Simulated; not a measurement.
# Bi2O2Cl2, a composed functional: a self-consistent calculation at fixed positions

Program: an electronic-structure code (development build), plane waves with its own PAW datasets. The cell is a known structure type with other elements put in, then strained and with its atoms displaced. It was generated, and needn't be a real material.

## Input

Lengths are in Å, energies in eV and positions fractional. Keys for the starting density, mixing and convergence are left out.

```yaml
crystal:
  lattice:
    - [3.806879, 0.020402, -0.021055]
    - [0.020402, 3.853405, -0.03317]
    - [-0.04356, -0.068624, 7.953761]
  atoms:
    - { symbol: Bi, position: [0.995138, 0.502146, 0.158099] }
    - { symbol: Bi, position: [0.503424, 0.996759, 0.848236] }
    - { symbol: O, position: [0.007102, 0.002868, 0.999213] }
    - { symbol: O, position: [0.520194, 0.48965, 0.000514] }
    - { symbol: Cl, position: [0.964807, 0.489066, 0.64465] }
    - { symbol: Cl, position: [0.485923, 0.018217, 0.345254] }
kpoints:
  mp_grid: { grid: [5, 5, 3], shift: [0.5, 0.0, 0.5] }
magnetization:
  spin_polarized: false
scf:
  occupations: { method: fermi_dirac }
  lower_state_search: "off"
hamiltonian:
  pseudopotentials: { kind: paw }
  xc:
    exchange: { pbe: { weight: 1.0, kappa: 0.828, mu: 0.126 } }
    correlation: pbesol
basis:
  ecutwfc: 420
```

## Result

- Free energy: -27741.6350 eV per cell, -4623.6058 eV per atom (its zero depends on the PAW datasets)
- Energy extrapolated to zero smearing: -27741.6350 eV per cell
- Valence electrons: 56
- k-points at the start of the run: 38
- Spin: not polarised

Electrons near each atom are the smooth valence density's integral over a sphere (radii in Å: Bi 1.40, O 0.95, Cl 1.28). The spheres may overlap, only waves up to 11 Å⁻¹ are summed, and the values aren't ionic charges.

| Atom | Electrons |
|---|---|
| Bi 1 | 12.66 |
| Bi 2 | 12.69 |
| O 3 | 5.68 |
| O 4 | 5.69 |
| Cl 5 | 6.14 |
| Cl 6 | 6.15 |

Long-wave Fourier components of the smooth valence density, as its integral over the cell times exp(-iG·r), in electrons:

| h k l | d, Å | Re | Im |
|---|---|---|---|
| 0 0 1 | 7.952 | 18.9 | -0.51 |
| 0 0 2 | 3.976 | -0.02 | 0.10 |
| 0 1 0 | 3.853 | -0.02 | -0.93 |
| 1 0 0 | 3.807 | -0.06 | 1.50 |
| 0 1 -1 | 3.491 | 0.76 | -7.86 |
| 1 0 -1 | 3.448 | 0.55 | 8.30 |
| 0 1 1 | 3.444 | 0.31 | 8.23 |
| 1 0 1 | 3.419 | -1.39 | -7.67 |
| 0 1 -2 | 2.791 | 0.10 | -19.7 |
| 1 0 -2 | 2.765 | -1.07 | 19.1 |
| 0 1 2 | 2.744 | 0.23 | 18.7 |
| 1 0 2 | 2.735 | 0.83 | -18.6 |
| 1 1 0 | 2.722 | -11.5 | -1.41 |
| 1 -1 0 | 2.694 | -11.4 | -1.96 |

This state isn't known to be the ground state.
